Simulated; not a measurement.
# GeLiAl, ωPBEh: a self-consistent calculation at fixed positions

Program: an electronic-structure code (development build), plane waves with its own PAW datasets. The cell is strained, with displaced atoms. It was generated, and needn't be a real material.

## Input

Lengths are in Å, energies in eV and positions fractional. Keys for the starting density, mixing and convergence are left out.

```yaml
crystal:
  lattice:
    - [-0.044834, 2.965954, 2.958035]
    - [3.023623, -0.07275, 2.985951]
    - [2.975665, 2.945912, -0.024792]
  atoms:
    - { symbol: Ge, position: [0.516548, 0.515457, 0.510214] }
    - { symbol: Li, position: [0.858187, 0.745309, 0.693682] }
    - { symbol: Al, position: [0.289103, 0.151587, 0.269005] }
kpoints:
  mp_grid: { grid: [3, 3, 3], shift: [0, 0, 0] }
magnetization:
  spin_polarized: false
scf:
  occupations: { method: fermi_dirac, width: 0.1255 }
hamiltonian:
  pseudopotentials: { kind: paw }
  xc: wpbeh
basis:
  ecutwfc: 420
```

## Result

The hybrid ran on the mesh above. Its free energy and density were then corrected to a 5×5×5 mesh, by adding the change that a PBE run showed between the two meshes.

- Free energy: -5039.0751 eV per cell, -1679.6917 eV per atom (its zero depends on the PAW datasets)
- Valence electrons: 20
- k-points at the start of the run: 14
- Spin: not polarised

Electrons near each atom are the smooth valence density's integral over a sphere (radii in Å: Ge 1.40, Li 1.40, Al 1.40). The spheres may overlap, only waves up to 11 Å⁻¹ are summed, and the values aren't ionic charges.

| Atom | Electrons |
|---|---|
| Ge 1 | 13.26 |
| Li 2 | 2.99 |
| Al 3 | 2.11 |

Long-wave Fourier components of the smooth valence density, as the integral over the cell of the density times exp(-iG·r), in electrons:

| h k l | d, Å | Re | Im |
|---|---|---|---|
| 0 1 0 | 3.520 | -10.2 | 2.38 |
| 1 0 0 | 3.477 | -9.42 | 1.83 |
| 0 0 1 | 3.447 | -11.3 | 1.77 |
| 1 1 1 | 3.409 | -10.8 | 1.56 |
| 0 1 1 | 3.021 | 7.51 | -2.54 |
| 1 0 1 | 2.991 | 7.42 | -0.85 |
| 1 1 0 | 2.984 | 7.63 | -0.97 |
| 1 -1 0 | 2.159 | 8.73 | -0.96 |
| 0 1 -1 | 2.131 | 8.92 | -0.83 |
| 1 2 1 | 2.124 | 8.49 | -3.16 |
| 1 0 -1 | 2.122 | 8.28 | -1.61 |
| 2 1 1 | 2.094 | 7.78 | -3.94 |
| 1 1 2 | 2.093 | 8.62 | -2.35 |
| 0 2 1 | 1.837 | -5.78 | 0.36 |

This state isn't known to be the ground state.
